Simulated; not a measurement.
# SnCuSc, r2SCAN: a self-consistent calculation at fixed positions

Program: an electronic-structure code (development build), plane waves with its own PAW datasets. The cell is a known structure type with other elements put in, then strained and with its atoms displaced. It was generated, and needn't be a real material.

## Input

Lengths are in Å, energies in eV and positions fractional. Keys for the starting density, mixing and convergence are left out.

```yaml
crystal:
  lattice:
    - [0.018142, 3.083574, 3.164034]
    - [3.216664, 0.011153, 3.171024]
    - [3.136771, 3.01067, 0.091046]
  atoms:
    - { symbol: Sn, position: [0.015251, 0.002525, 0.987638] }
    - { symbol: Cu, position: [0.754813, 0.745387, 0.731902] }
    - { symbol: Sc, position: [0.486201, 0.505972, 0.511307] }
kpoints:
  mp_grid: { grid: [5, 5, 5], shift: [0.5, 0.5, 0.5] }
magnetization:
  spin_polarized: false
scf:
  occupations: { method: fermi_dirac }
  lower_state_search: "off"
hamiltonian:
  pseudopotentials: { kind: paw }
  xc: r2scan
basis:
  ecutwfc: 500
```

## Result

- Free energy: -14812.2251 eV per cell, -4937.4084 eV per atom (its zero depends on the PAW datasets)
- Energy extrapolated to zero smearing: -14812.2175 eV per cell
- Valence electrons: 44
- k-points at the start of the run: 63
- Spin: not polarised

Electrons near each atom are the smooth valence density's integral over a sphere (radii in Å: Sn 1.40, Cu 1.40, Sc 1.40). The spheres may overlap, only waves up to 11 Å⁻¹ are summed, and the values aren't ionic charges.

| Atom | Electrons |
|---|---|
| Sn 1 | 12.43 |
| Cu 2 | 18.84 |
| Sc 3 | 9.50 |

Long-wave Fourier components of the smooth valence density, as the integral over the cell of the density times exp(-iG·r), in electrons:

| h k l | d, Å | Re | Im |
|---|---|---|---|
| 1 1 1 | 3.635 | 4.02 | -15.8 |
| 0 1 0 | 3.616 | 1.79 | 15.9 |
| 1 0 0 | 3.610 | 2.71 | 14.2 |
| 0 0 1 | 3.496 | 0.40 | 16.7 |
| 0 1 1 | 3.166 | 0.28 | -2.31 |
| 1 1 0 | 3.120 | 0.02 | -0.60 |
| 1 0 1 | 3.040 | -0.05 | -1.26 |
| 1 2 1 | 2.258 | 23.1 | 1.17 |
| 1 -1 0 | 2.216 | 22.7 | -0.62 |
| 2 1 1 | 2.208 | 22.6 | 0.54 |
| 1 0 -1 | 2.188 | 22.2 | -2.02 |
| 1 1 2 | 2.171 | 22.0 | 2.53 |
| 0 1 -1 | 2.148 | 22.0 | -1.39 |
| 0 2 1 | 1.922 | 2.95 | -9.94 |

This state isn't known to be the ground state.
